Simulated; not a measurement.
# In2Rb4Au7, a composed functional: a self-consistent calculation at fixed positions

Program: an electronic-structure code (development build), plane waves with its own PAW datasets. The cell is a known structure type with other elements put in, at an estimated volume, with no exact symmetry. It was generated, and needn't be a real material.

## Input

Lengths are in Å, energies in eV and positions fractional. Keys for the starting density, mixing and convergence are left out.

```yaml
crystal:
  lattice:
    - [6.63392139, 0.01571676, -0.05100377]
    - [-3.3033493, 5.61461485, 0.0409663]
    - [-3.38514336, 1.89175804, 9.23234888]
  atoms:
    - { symbol: In, position: [0.404277, 0.573043, 0.317966] }
    - { symbol: In, position: [0.529747, 0.409143, 0.648464] }
    - { symbol: Rb, position: [0.8394, 0.237624, 0.457982] }
    - { symbol: Rb, position: [0.195548, 0.847167, 0.544388] }
    - { symbol: Au, position: [0.996568, 0.021187, 0.99945] }
    - { symbol: Au, position: [0.840299, 0.243704, 0.779819] }
    - { symbol: Au, position: [0.78774, 0.825952, 0.792861] }
    - { symbol: Au, position: [0.226172, 0.239594, 0.771914] }
    - { symbol: Au, position: [0.166119, 0.776437, 0.220103] }
    - { symbol: Au, position: [0.793254, 0.764242, 0.226227] }
    - { symbol: Au, position: [0.23808, 0.163471, 0.234821] }
    - { symbol: Rb, position: [0.67093, 0.29263, 0.039577] }
    - { symbol: Rb, position: [0.335043, 0.67598, 0.941903] }
kpoints:
  mp_grid: { grid: [3, 3, 2], shift: [0.0, 0.5, 0.0] }
magnetization:
  spin_polarized: false
scf:
  occupations: { method: cold, width: 0.046 }
  lower_state_search: "off"
hamiltonian:
  pseudopotentials: { kind: paw }
  xc: { exchange: r2scan, correlation: pbe }
basis:
  ecutwfc: 500
```

## Result

- Free energy: -116464.2995 eV per cell, -8958.7923 eV per atom (its zero depends on the PAW datasets)
- Energy extrapolated to zero smearing: -116464.2991 eV per cell
- Valence electrons: 195
- k-points at the start of the run: 10
- Spin: not polarised

Electrons near each atom are the smooth valence density's integral over a sphere (radii in Å: In 1.40, Rb 1.40, Au 1.40). The spheres may overlap, only waves up to 11 Å⁻¹ are summed, and the values aren't ionic charges.

| Atom | Electrons |
|---|---|
| In 1 | 11.82 |
| In 2 | 11.77 |
| Rb 3 | 7.50 |
| Rb 4 | 7.50 |
| Au 5 | 18.40 |
| Au 6 | 18.23 |
| Au 7 | 18.07 |
| Au 8 | 18.15 |
| Au 9 | 18.43 |
| Au 10 | 18.10 |
| Au 11 | 18.19 |
| Rb 12 | 7.51 |
| Rb 13 | 7.50 |

Long-wave Fourier components of the smooth valence density, as its integral over the cell times exp(-iG·r), in electrons:

| h k l | d, Å | Re | Im |
|---|---|---|---|
| 0 0 1 | 9.201 | 23.9 | -0.74 |
| 1 -1 -1 | 5.601 | 36.4 | 3.14 |
| 1 0 0 | 5.594 | 24.8 | -5.44 |
| 0 1 0 | 5.503 | 18.6 | -4.62 |
| 1 0 -1 | 5.308 | 46.9 | 5.28 |
| 1 -1 0 | 5.239 | 47.6 | -2.12 |
| 0 1 1 | 5.217 | 57.9 | 0.78 |
| 0 0 2 | 4.600 | -60.1 | 3.70 |
| 1 -1 -2 | 4.431 | -2.24 | 3.04 |
| 1 0 1 | 4.383 | -7.37 | 4.93 |
| 0 1 -1 | 4.347 | -16.1 | 3.90 |
| 1 0 -2 | 3.995 | 3.10 | 2.28 |
| 0 1 2 | 3.950 | 5.14 | -3.63 |
| 1 -1 1 | 3.934 | -4.77 | 5.99 |

This state isn't known to be the ground state.
